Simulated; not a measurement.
# Nd4Mg8, r2SCAN: a self-consistent calculation at fixed positions

Program: an electronic-structure code (development build), plane waves with its own PAW datasets. The cell is strained, with displaced atoms. It was generated, and needn't be a real material.

## Input

Lengths are in Å, energies in eV and positions fractional. Keys for the starting density, mixing and convergence are left out.

```yaml
crystal:
  lattice:
    - [-4.292436, 0.114383, 4.262119]
    - [4.482436, 0.02425, 4.452119]
    - [-0.090132, 8.66443, 0.138633]
  atoms:
    - { symbol: Nd, position: [0.978194, 0.003267, 0.032775] }
    - { symbol: Nd, position: [0.489905, 0.502095, 0.505734] }
    - { symbol: Nd, position: [0.985357, 0.485272, 0.239988] }
    - { symbol: Nd, position: [0.475593, 0.965821, 0.743121] }
    - { symbol: Mg, position: [0.990206, 0.273545, 0.613555] }
    - { symbol: Mg, position: [0.524711, 0.771293, 0.122479] }
    - { symbol: Mg, position: [0.238106, 0.51713, 0.8634] }
    - { symbol: Mg, position: [0.748924, 0.976427, 0.392631] }
    - { symbol: Mg, position: [0.235146, 0.000614, 0.387234] }
    - { symbol: Mg, position: [0.77707, 0.483309, 0.901323] }
    - { symbol: Mg, position: [0.025572, 0.751938, 0.603612] }
    - { symbol: Mg, position: [0.48083, 0.246018, 0.120768] }
kpoints:
  mp_grid: { grid: [3, 3, 2], shift: [0.5, 0.5, 0.0] }
magnetization:
  spin_polarized: false
scf:
  occupations: { method: fermi_dirac }
  lower_state_search: standard
hamiltonian:
  pseudopotentials: { kind: paw }
  xc: r2scan
basis:
  ecutwfc: 500
```

## Result

- Free energy: -44780.9626 eV per cell, -3731.7469 eV per atom (its zero depends on the PAW datasets)
- Energy extrapolated to zero smearing: -44780.2003 eV per cell
- Valence electrons: 136
- k-points at the start of the run: 10
- Spin: not polarised

Electrons near each atom are the smooth valence density's integral over a sphere (radii in Å: Nd 1.40, Mg 1.40). The spheres may overlap, only waves up to 11 Å⁻¹ are summed, and the values aren't ionic charges.

| Atom | Electrons |
|---|---|
| Nd 1 | 11.49 |
| Nd 2 | 11.48 |
| Nd 3 | 11.49 |
| Nd 4 | 11.47 |
| Mg 5 | 8.91 |
| Mg 6 | 8.92 |
| Mg 7 | 8.92 |
| Mg 8 | 8.95 |
| Mg 9 | 8.97 |
| Mg 10 | 8.93 |
| Mg 11 | 8.98 |
| Mg 12 | 8.90 |

Long-wave Fourier components of the smooth valence density, as its integral over the cell times exp(-iG·r), in electrons:

| h k l | d, Å | Re | Im |
|---|---|---|---|
| 0 0 1 | 8.660 | -1.72 | -2.70 |
| 0 1 0 | 6.317 | 0.00 | 2.67 |
| 1 0 0 | 6.046 | 3.04 | -0.51 |
| 0 1 1 | 5.123 | -6.87 | -8.45 |
| 0 1 -1 | 5.084 | -2.35 | 4.15 |
| 1 0 1 | 5.047 | 1.76 | 4.73 |
| 1 0 -1 | 4.872 | -8.26 | 3.34 |
| 1 -1 0 | 4.384 | -3.93 | 2.89 |
| 1 1 0 | 4.352 | -2.96 | -3.45 |
| 0 0 2 | 4.330 | 8.01 | -6.90 |
| 1 -1 1 | 3.946 | -3.96 | -7.73 |
| 1 1 1 | 3.941 | -2.70 | 1.17 |
| 1 -1 -1 | 3.877 | 0.50 | 7.12 |
| 1 1 -1 | 3.839 | -3.85 | -2.78 |

This state isn't known to be the ground state.
